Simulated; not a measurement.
# Ag6In3La3, a composed functional: a self-consistent calculation at fixed positions

Program: an electronic-structure code (development build), plane waves with its own PAW datasets. The cell is a slab in vacuum. It was generated, and needn't be a real material.

## Input

Lengths are in Å, energies in eV and positions fractional. Keys for the starting density, mixing and convergence are left out.

```yaml
crystal:
  lattice:
    - [5.01817, 0.0, 0.0]
    - [2.510839, 4.366232, 0.0]
    - [0.0, 0.0, 28.42961449]
  atoms:
    - { symbol: Ag, position: [0.348041, 0.425853, 0.33507571] }
    - { symbol: Ag, position: [0.684769, 0.717389, 0.48203205] }
    - { symbol: Ag, position: [0.068705, 0.061619, 0.6249758] }
    - { symbol: Ag, position: [0.018524, 0.054109, 0.40887696] }
    - { symbol: Ag, position: [0.417844, 0.344451, 0.55598979] }
    - { symbol: Ag, position: [0.712152, 0.691518, 0.701016] }
    - { symbol: In, position: [0.018388, 0.075958, 0.29898401] }
    - { symbol: In, position: [0.385164, 0.369471, 0.44568647] }
    - { symbol: In, position: [0.704683, 0.717054, 0.58959215] }
    - { symbol: La, position: [0.697796, 0.721134, 0.38052873] }
    - { symbol: La, position: [0.043874, 0.054109, 0.52062423] }
    - { symbol: La, position: [0.380972, 0.376678, 0.65822691] }
kpoints:
  mp_grid: { grid: [4, 4, 1], shift: [0.0, 0.0, 0.0] }
magnetization:
  spin_polarized: false
scf:
  occupations: { method: fermi_dirac }
  lower_state_search: "off"
hamiltonian:
  pseudopotentials: { kind: paw }
  xc:
    exchange: { pbe: { weight: 1.0, kappa: 1.064, mu: 0.136 } }
    correlation: lda
efield:
  axis: 3
  dipole_correction: true
  amplitude: -0.033
basis:
  ecutwfc: 420
```

## Result

- Free energy: -80917.7066 eV per cell, -6743.1422 eV per atom (its zero depends on the PAW datasets)
- Energy extrapolated to zero smearing: -80917.5583 eV per cell
- Valence electrons: 186
- k-points at the start of the run: 10
- Spin: not polarised

Electrons near each atom are the smooth valence density's integral over a sphere (radii in Å: Ag 1.40, In 1.40, La 1.40). The spheres may overlap, only waves up to 11 Å⁻¹ are summed, and the values aren't ionic charges.

| Atom | Electrons |
|---|---|
| Ag 1 | 18.06 |
| Ag 2 | 18.19 |
| Ag 3 | 18.18 |
| Ag 4 | 18.18 |
| Ag 5 | 18.21 |
| Ag 6 | 18.03 |
| In 7 | 11.33 |
| In 8 | 11.51 |
| In 9 | 11.52 |
| La 10 | 8.30 |
| La 11 | 8.31 |
| La 12 | 8.26 |

Long-wave Fourier components of the smooth valence density, as its integral over the cell times exp(-iG·r), in electrons:

| h k l | d, Å | Re | Im |
|---|---|---|---|
| 0 0 1 | 28.430 | -133 | 2.63 |
| 0 0 2 | 14.215 | 27.4 | -1.91 |
| 0 0 3 | 9.476 | 33.5 | -0.18 |
| 0 0 4 | 7.107 | -22.2 | 0.12 |
| 0 0 5 | 5.686 | -8.15 | 0.47 |
| 0 0 6 | 4.738 | 7.51 | 2.98 |
| 0 1 0 | 4.366 | -1.99 | -3.52 |
| 1 1 0 | 4.352 | 2.29 | -5.93 |
| 1 0 0 | 4.350 | -3.74 | 2.50 |
| 0 1 1 | 4.316 | -15.4 | 1.57 |
| 0 1 -1 | 4.316 | 16.0 | 7.56 |
| 1 1 1 | 4.302 | 11.4 | -18.0 |
| 1 1 -1 | 4.302 | -14.9 | 21.7 |
| 1 0 1 | 4.300 | -11.8 | -8.69 |

This state isn't known to be the ground state.
